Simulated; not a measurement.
# S2Au4, r2SCAN: a self-consistent calculation at fixed positions

Program: an electronic-structure code (development build), plane waves with its own PAW datasets. The cell is strained, with displaced atoms. It was generated, and needn't be a real material.

## Input

Lengths are in Å, energies in eV and positions fractional. Keys for the starting density, mixing and convergence are left out.

```yaml
crystal:
  lattice:
    - [5.106886, -0.020629, -0.007271]
    - [-0.020629, 5.083723, 0.031167]
    - [-0.007271, 0.031167, 5.098496]
  atoms:
    - { symbol: S, position: [0.999204, 0.993174, 0.98879] }
    - { symbol: S, position: [0.495624, 0.496347, 0.494184] }
    - { symbol: Au, position: [0.254513, 0.235029, 0.250033] }
    - { symbol: Au, position: [0.252377, 0.745428, 0.753515] }
    - { symbol: Au, position: [0.743885, 0.747508, 0.251387] }
    - { symbol: Au, position: [0.750804, 0.246906, 0.753969] }
kpoints:
  mp_grid: { grid: [4, 4, 4], shift: [0.5, 0.0, 0.5] }
magnetization:
  spin_polarized: false
scf:
  occupations: { method: fermi_dirac, width: 0.0274 }
  lower_state_search: "off"
hamiltonian:
  pseudopotentials: { kind: paw }
  xc: r2scan
basis:
  ecutwfc: 500
```

## Result

- Free energy: -54465.8264 eV per cell, -9077.6377 eV per atom (its zero depends on the PAW datasets)
- Energy extrapolated to zero smearing: -54465.8264 eV per cell
- Valence electrons: 88
- k-points at the start of the run: 32
- Spin: not polarised

Electrons near each atom are the smooth valence density's integral over a sphere (radii in Å: S 1.32, Au 1.40). The spheres may overlap, only waves up to 11 Å⁻¹ are summed, and the values aren't ionic charges.

| Atom | Electrons |
|---|---|
| S 1 | 6.15 |
| S 2 | 6.12 |
| Au 3 | 18.09 |
| Au 4 | 18.11 |
| Au 5 | 18.12 |
| Au 6 | 18.11 |

Long-wave Fourier components of the smooth valence density, as the integral over the cell of the density times exp(-iG·r), in electrons:

| h k l | d, Å | Re | Im |
|---|---|---|---|
| 1 0 0 | 5.107 | -1.21 | -0.10 |
| 0 0 1 | 5.098 | 0.59 | 0.14 |
| 0 1 0 | 5.083 | 1.09 | 0.15 |
| 0 1 1 | 3.622 | 6.62 | -0.75 |
| 1 -1 0 | 3.617 | 6.48 | -0.53 |
| 1 0 -1 | 3.613 | 6.57 | -1.10 |
| 1 0 1 | 3.603 | 6.52 | 1.16 |
| 1 1 0 | 3.588 | 6.55 | -0.91 |
| 0 1 -1 | 3.578 | 6.43 | 0.86 |
| 1 -1 -1 | 2.965 | 1.28 | 46.2 |
| 1 1 1 | 2.944 | -1.08 | 46.2 |
| 1 -1 1 | 2.935 | -2.57 | -46.0 |
| 1 1 -1 | 2.925 | 2.35 | -45.9 |
| 2 0 0 | 2.553 | -36.1 | 0.31 |

This state isn't known to be the ground state.
